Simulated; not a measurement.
# Ge6Mn6ScBe, a composed functional: a self-consistent calculation at fixed positions

Program: an electronic-structure code (development build), plane waves with its own PAW datasets. The cell is a crystal's, with a point defect. It was generated, and needn't be a real material.

## Input

Lengths are in Å, energies in eV and positions fractional. Keys for the starting density, mixing and convergence are left out.

```yaml
crystal:
  lattice:
    - [5.20477, -0.05133, -0.063425]
    - [-2.646838, 4.642016, -0.08158]
    - [-0.099248, -0.204707, 8.430504]
  atoms:
    - { symbol: Ge, position: [0.067813, 0.050048, 0.157089] }
    - { symbol: Ge, position: [0.987107, 0.98608, 0.823394] }
    - { symbol: Mn, position: [0.486019, 0.995146, 0.276063] }
    - { symbol: Mn, position: [0.475721, 0.468031, 0.255674] }
    - { symbol: Mn, position: [0.946821, 0.477012, 0.258135] }
    - { symbol: Mn, position: [0.962004, 0.457455, 0.725185] }
    - { symbol: Mn, position: [0.527617, 0.52515, 0.758356] }
    - { symbol: Mn, position: [0.504722, 0.967231, 0.75426] }
    - { symbol: Sc, position: [0.020033, 0.997182, 0.50938] }
    - { symbol: Ge, position: [0.328133, 0.657905, 0.995822] }
    - { symbol: Ge, position: [0.673333, 0.333709, 0.01104] }
    - { symbol: Ge, position: [0.25371, 0.670498, 0.521801] }
    - { symbol: Ge, position: [0.716353, 0.390758, 0.490305] }
    - { symbol: Be, position: [0.323516, 0.062367, 0.010443] }
kpoints:
  mp_grid: { grid: [4, 4, 2], shift: [0.0, 0.0, 0.0] }
magnetization:
  spin_polarized: false
scf:
  occupations: { method: fermi_dirac, width: 0.0623 }
  lower_state_search: "off"
hamiltonian:
  pseudopotentials: { kind: paw }
  xc: { exchange: r2scan, correlation: pbesol }
basis:
  ecutwfc: 500
```

## Result

- Free energy: -51524.1744 eV per cell, -3680.2982 eV per atom (its zero depends on the PAW datasets)
- Energy extrapolated to zero smearing: -51524.0504 eV per cell
- Valence electrons: 187
- k-points at the start of the run: 20
- Spin: not polarised

Electrons near each atom are the smooth valence density's integral over a sphere (radii in Å: Ge 1.40, Mn 1.40, Sc 1.40, Be 1.31). The spheres may overlap, only waves up to 11 Å⁻¹ are summed, and the values aren't ionic charges.

| Atom | Electrons |
|---|---|
| Ge 1 | 13.34 |
| Ge 2 | 13.12 |
| Mn 3 | 14.63 |
| Mn 4 | 14.77 |
| Mn 5 | 14.86 |
| Mn 6 | 14.91 |
| Mn 7 | 14.68 |
| Mn 8 | 14.76 |
| Sc 9 | 9.50 |
| Ge 10 | 13.04 |
| Ge 11 | 13.50 |
| Ge 12 | 13.46 |
| Ge 13 | 13.55 |
| Be 14 | 4.04 |

Long-wave Fourier components of the smooth valence density, as its integral over the cell times exp(-iG·r), in electrons:

| h k l | d, Å | Re | Im |
|---|---|---|---|
| 0 0 1 | 8.421 | 0.31 | 1.74 |
| 0 1 0 | 4.612 | -19.3 | -3.17 |
| 1 -1 0 | 4.572 | -20.7 | -8.71 |
| 1 0 0 | 4.493 | -9.65 | 0.44 |
| 0 0 2 | 4.210 | -30.0 | -0.92 |
| 0 1 -1 | 4.131 | 18.6 | -6.02 |
| 1 0 -1 | 4.040 | -0.72 | -4.63 |
| 1 -1 1 | 4.022 | 1.27 | 4.78 |
| 1 -1 -1 | 4.013 | 21.0 | 3.79 |
| 0 1 1 | 3.963 | -4.61 | -2.44 |
| 1 0 1 | 3.891 | -12.0 | 0.14 |
| 0 1 -2 | 3.188 | -1.20 | 1.29 |
| 1 0 -2 | 3.144 | 13.1 | 3.13 |
| 1 -1 2 | 3.101 | -6.46 | -3.89 |

This state isn't known to be the ground state.
